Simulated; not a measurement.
# Pt2Si2Nd, PBE: a self-consistent calculation at fixed positions

Program: an electronic-structure code (development build), plane waves with its own PAW datasets. The cell matches entry 1538221 of the Crystallography Open Database, at 0.994 times its volume per atom.

## Input

Lengths are in Å, energies in eV and positions fractional. Keys for the starting density, mixing and convergence are left out.

```yaml
crystal:
  lattice:
    - [0.0, 4.225051, 0.0]
    - [4.225051, 0.0, 0.0]
    - [2.112526, 2.112526, -4.881167]
  atoms:
    - { symbol: Pt, position: [0.75, 0.25, 0.5] }
    - { symbol: Pt, position: [0.25, 0.75, 0.5] }
    - { symbol: Si, position: [0.375, 0.375, 0.25] }
    - { symbol: Si, position: [0.625, 0.625, 0.75] }
    - { symbol: Nd, position: [0.0, 0.0, 0.0] }
kpoints:
  mp_grid: { grid: [5, 5, 4], shift: [0.0, 0.0, 0.5] }
magnetization:
  spin_polarized: false
scf:
  occupations: { method: fermi_dirac }
  lower_state_search: "off"
hamiltonian:
  pseudopotentials: { kind: paw }
  xc: pbe
basis:
  ecutwfc: 420
```

## Result

- Free energy: -33652.0787 eV per cell, -6730.4157 eV per atom (its zero depends on the PAW datasets)
- Energy extrapolated to zero smearing: -33651.7738 eV per cell
- Valence electrons: 58
- k-points at the start of the run: 30
- Spin: not polarised

Electrons near each atom are the smooth valence density's integral over a sphere (radii in Å: Pt 1.40, Si 1.40, Nd 1.40). The spheres may overlap, only waves up to 11 Å⁻¹ are summed, and the values aren't ionic charges.

| Atom | Electrons |
|---|---|
| Pt 1 | 17.26 |
| Pt 2 | 17.26 |
| Si 3 | 3.83 |
| Si 4 | 3.83 |
| Nd 5 | 11.53 |

Long-wave Fourier components of the smooth valence density, as its integral over the cell times exp(-iG·r), in electrons:

| h k l | d, Å | Re | Im |
|---|---|---|---|
| 0 0 1 | 4.881 | -19.2 | 0.00 |
| 0 1 1 | 3.877 | 5.92 | 0.00 |
| 1 0 0 | 3.877 | 5.92 | 0.00 |
| 0 1 0 | 3.877 | 5.92 | 0.00 |
| 1 0 1 | 3.877 | 5.92 | 0.00 |
| 1 1 1 | 2.988 | -13.1 | 0.00 |
| 1 -1 0 | 2.988 | -13.1 | 0.00 |
| 0 1 2 | 2.578 | 6.09 | 0.00 |
| 1 0 2 | 2.578 | 6.09 | 0.00 |
| 0 1 -1 | 2.578 | 6.09 | 0.00 |
| 1 0 -1 | 2.578 | 6.09 | 0.00 |
| 1 1 2 | 2.548 | 23.3 | 0.00 |
| 1 -1 1 | 2.548 | 23.3 | 0.00 |
| 1 -1 -1 | 2.548 | 23.3 | 0.00 |

This state isn't known to be the ground state.
